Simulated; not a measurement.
# Na2SSe3Sb2, r2SCAN: a self-consistent calculation at fixed positions

Program: an electronic-structure code (development build), plane waves with its own PAW datasets. The cell is a crystal's, with a point defect. It was generated, and needn't be a real material.

## Input

Lengths are in Å, energies in eV and positions fractional. Keys for the starting density, mixing and convergence are left out.

```yaml
crystal:
  lattice:
    - [5.94269, -0.010392, 0.001681]
    - [-0.017647, 5.968, -0.010693]
    - [-2.767324, -2.798209, 5.770616]
  atoms:
    - { symbol: Na, position: [0.393877, 0.636914, 0.777459] }
    - { symbol: Na, position: [0.685091, 0.432043, 0.259305] }
    - { symbol: S, position: [0.355177, 0.17235, 0.750102] }
    - { symbol: Se, position: [0.666547, 0.855315, 0.23241] }
    - { symbol: Sb, position: [0.112464, 0.871835, 0.236893] }
    - { symbol: Sb, position: [0.879668, 0.08595, 0.766107] }
    - { symbol: Se, position: [0.109421, 0.278827, 0.210936] }
    - { symbol: Se, position: [0.898985, 0.654622, 0.743936] }
kpoints:
  mp_grid: { grid: [4, 4, 3], shift: [0.5, 0.0, 0.5] }
magnetization:
  spin_polarized: false
scf:
  occupations: { method: cold, width: 0.0146 }
  lower_state_search: "off"
hamiltonian:
  pseudopotentials: { kind: paw }
  xc: r2scan
basis:
  ecutwfc: 500
```

## Result

- Free energy: -33320.6217 eV per cell, -4165.0777 eV per atom (its zero depends on the PAW datasets)
- Energy extrapolated to zero smearing: -33320.6217 eV per cell
- Valence electrons: 102
- k-points at the start of the run: 24
- Spin: not polarised

Electrons near each atom are the smooth valence density's integral over a sphere (radii in Å: Na 1.40, S 1.32, Se 1.40, Sb 1.40). The spheres may overlap, only waves up to 11 Å⁻¹ are summed, and the values aren't ionic charges.

| Atom | Electrons |
|---|---|
| Na 1 | 8.32 |
| Na 2 | 8.35 |
| S 3 | 5.16 |
| Se 4 | 15.08 |
| Sb 5 | 12.95 |
| Sb 6 | 12.95 |
| Se 7 | 15.18 |
| Se 8 | 15.11 |

Long-wave Fourier components of the smooth valence density, as its integral over the cell times exp(-iG·r), in electrons:

| h k l | d, Å | Re | Im |
|---|---|---|---|
| 0 0 1 | 5.766 | 7.71 | -9.00 |
| 0 1 0 | 5.364 | 7.01 | 9.92 |
| 1 0 0 | 5.355 | 20.9 | 10.7 |
| 0 1 -1 | 5.236 | 5.82 | 6.47 |
| 1 0 -1 | 5.208 | 7.23 | -3.68 |
| 1 -1 0 | 4.221 | 17.1 | 6.35 |
| 1 1 -1 | 4.197 | 15.8 | -9.30 |
| 1 1 0 | 3.468 | -3.94 | -4.55 |
| 1 -1 1 | 3.412 | 5.17 | 0.19 |
| 1 -1 -1 | 3.401 | -0.60 | 11.6 |
| 1 1 -2 | 3.323 | 5.30 | -7.13 |
| 1 0 1 | 3.279 | -1.93 | -0.37 |
| 0 1 1 | 3.276 | -3.71 | -7.67 |
| 0 1 -2 | 3.189 | -1.61 | -7.86 |

This state isn't known to be the ground state.
